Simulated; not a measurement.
# La2PdS4, PBEsol with spin-orbit coupling: a self-consistent calculation at fixed positions

Program: an electronic-structure code (development build), plane waves with its own PAW datasets. The cell is a known structure type with other elements put in, at an estimated volume. It was generated, and needn't be a real material.

## Input

Lengths are in Å, energies in eV and positions fractional. Keys for the starting density, mixing and convergence are left out.

```yaml
crystal:
  lattice:
    - [0.0, 4.61644798, 0.0]
    - [4.61644798, 0.0, 0.0]
    - [2.30822449, 2.30822449, -7.18367128]
  atoms:
    - { symbol: La, position: [0.351, 0.351, 0.298] }
    - { symbol: La, position: [0.649, 0.649, 0.702] }
    - { symbol: Pd, position: [0.0, 0.0, 0.0], spin: 1, spin_axis: [0.29253, 0.29253, -0.91041] }
    - { symbol: S, position: [0.5, 0.0, 0.0] }
    - { symbol: S, position: [0.0, 0.5, 0.0] }
    - { symbol: S, position: [0.75, 0.25, 0.5] }
    - { symbol: S, position: [0.25, 0.75, 0.5] }
kpoints:
  mp_grid: { grid: [4, 4, 3], shift: [0.0, 0.0, 0.5] }
magnetization:
  noncollinear: true
  spin_orbit: true
scf:
  occupations: { method: gaussian, width: 0.0257 }
hamiltonian:
  pseudopotentials: { kind: paw_fr }
  xc: pbesol
basis:
  ecutwfc: 420
```

## Result

- Free energy: -22792.0416 eV per cell, -3256.0059 eV per atom (its zero depends on the PAW datasets)
- Energy extrapolated to zero smearing: -22792.0404 eV per cell
- Valence electrons: 64
- k-points at the start of the run: 17
- Spin: spinor wavefunctions
- Total spin moment of the cell: about (-0.4, -0.4, 0.0) μB

Electrons near each atom are the smooth valence density's integral over a sphere (radii in Å: La 1.40, Pd 1.40, S 1.32). The spheres may overlap, only waves up to 11 Å⁻¹ are summed, and the values aren't ionic charges. The spin moments are the program's own, under a smooth weight round each atom that overlaps its neighbours', so an atom can show some of a neighbour's spin and they needn't add up to the total.

| Atom | Electrons | Spin moment (x, y, z), μB |
|---|---|---|
| La 1 | 8.28 | -0.01, -0.01, 0.00 |
| La 2 | 8.28 | -0.01, -0.01, 0.00 |
| Pd 3 | 17.53 | -0.13, -0.13, 0.00 |
| S 4 | 5.49 | -0.06, -0.06, 0.00 |
| S 5 | 5.49 | -0.06, -0.06, 0.00 |
| S 6 | 5.51 | -0.01, -0.01, 0.00 |
| S 7 | 5.51 | -0.01, -0.01, 0.00 |

Long-wave Fourier components of the smooth valence density, as its integral over the cell times exp(-iG·r), in electrons:

| h k l | d, Å | Re | Im |
|---|---|---|---|
| 0 0 1 | 7.184 | 11.1 | 0.00 |
| 0 1 1 | 4.395 | 6.69 | 0.00 |
| 1 0 1 | 4.395 | 6.69 | 0.00 |
| 0 1 0 | 4.395 | 6.69 | 0.00 |
| 1 0 0 | 4.395 | 6.69 | 0.00 |
| 0 0 2 | 3.592 | 18.2 | 0.00 |
| 0 1 2 | 3.324 | 21.3 | 0.00 |
| 1 0 2 | 3.324 | 21.3 | 0.00 |
| 0 1 -1 | 3.324 | 21.3 | 0.00 |
| 1 0 -1 | 3.324 | 21.3 | 0.00 |
| 1 -1 0 | 3.264 | 9.33 | 0.00 |
| 1 1 1 | 3.264 | 9.33 | 0.00 |
| 1 1 2 | 2.972 | 9.30 | 0.00 |
| 1 -1 1 | 2.972 | 9.30 | 0.00 |

This state isn't known to be the ground state.
